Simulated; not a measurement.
# H2F4Eu2, PBE: a self-consistent calculation at fixed positions

Program: an electronic-structure code (development build), plane waves with its own PAW datasets. The cell is a known structure type with other elements put in, at an estimated volume. It was generated, and needn't be a real material.

## Input

Lengths are in Å, energies in eV and positions fractional. Keys for the starting density, mixing and convergence are left out.

```yaml
crystal:
  lattice:
    - [1.84160848, 1.06325581, 4.8593549]
    - [-1.84160848, 3.18975658, 0.0]
    - [1.84160848, 5.31625735, -4.8593549]
  atoms:
    - { symbol: H, position: [0.0, 0.5, 0.5] }
    - { symbol: H, position: [0.5, 0.5, 0.0] }
    - { symbol: F, position: [0.3352, 0.4176, 0.0824] }
    - { symbol: F, position: [0.8352, 0.4176, 0.5824] }
    - { symbol: F, position: [0.1648, 0.5824, 0.4176] }
    - { symbol: F, position: [0.6648, 0.5824, 0.9176] }
    - { symbol: Eu, position: [0.0, 0.0, 0.0] }
    - { symbol: Eu, position: [0.5, 0.0, 0.5] }
kpoints:
  mp_grid: { grid: [4, 6, 3], shift: [0.0, 0.0, 0.0] }
magnetization:
  spin_polarized: true
scf:
  occupations: { method: fermi_dirac, width: 0.0135 }
hamiltonian:
  pseudopotentials: { kind: paw }
  xc: pbe
basis:
  ecutwfc: 420
```

## Result

- Free energy: -20801.8575 eV per cell, -2600.2322 eV per atom (its zero depends on the PAW datasets)
- Energy extrapolated to zero smearing: -20801.8562 eV per cell
- Valence electrons: 64
- k-points at the start of the run: 28
- Spin: collinear
- Total spin moment of the cell: about 15.5 μB

Electrons near each atom are the smooth valence density's integral over a sphere (radii in Å: H 0.66, F 0.96, Eu 1.40). The spheres may overlap, only waves up to 11 Å⁻¹ are summed, and the values aren't ionic charges. The spin moments are the program's own, from other spheres that don't overlap.

| Atom | Electrons | Spin moment, μB |
|---|---|---|
| H 1 | 0.74 | 0.01 |
| H 2 | 0.74 | 0.01 |
| F 3 | 6.77 | 0.02 |
| F 4 | 6.77 | 0.02 |
| F 5 | 6.77 | 0.02 |
| F 6 | 6.77 | 0.02 |
| Eu 7 | 14.96 | 6.76 |
| Eu 8 | 14.96 | 6.76 |

Long-wave Fourier components of the smooth valence density, as its integral over the cell times exp(-iG·r), in electrons:

| h k l | d, Å | Re | Im |
|---|---|---|---|
| 1 0 -1 | 4.859 | 24.6 | 0.00 |
| 1 0 1 | 3.116 | 0.03 | 0.00 |
| 0 1 0 | 3.116 | 0.03 | 0.00 |
| 0 1 2 | 3.116 | 0.03 | 0.00 |
| 0 0 2 | 2.922 | 31.0 | 0.00 |
| 1 -1 -1 | 2.922 | 31.0 | 0.00 |
| 1 1 1 | 2.922 | 31.0 | 0.00 |
| 2 0 -2 | 2.430 | -2.53 | 0.00 |
| 2 0 0 | 2.400 | 7.42 | 0.00 |
| 1 1 -1 | 2.400 | 7.42 | 0.00 |
| 1 -1 -3 | 2.400 | 7.42 | 0.00 |
| 2 -1 -2 | 2.152 | 27.7 | 0.00 |
| 2 1 0 | 2.152 | 27.7 | 0.00 |
| 1 0 -3 | 2.152 | 27.7 | 0.00 |

This state isn't known to be the ground state.
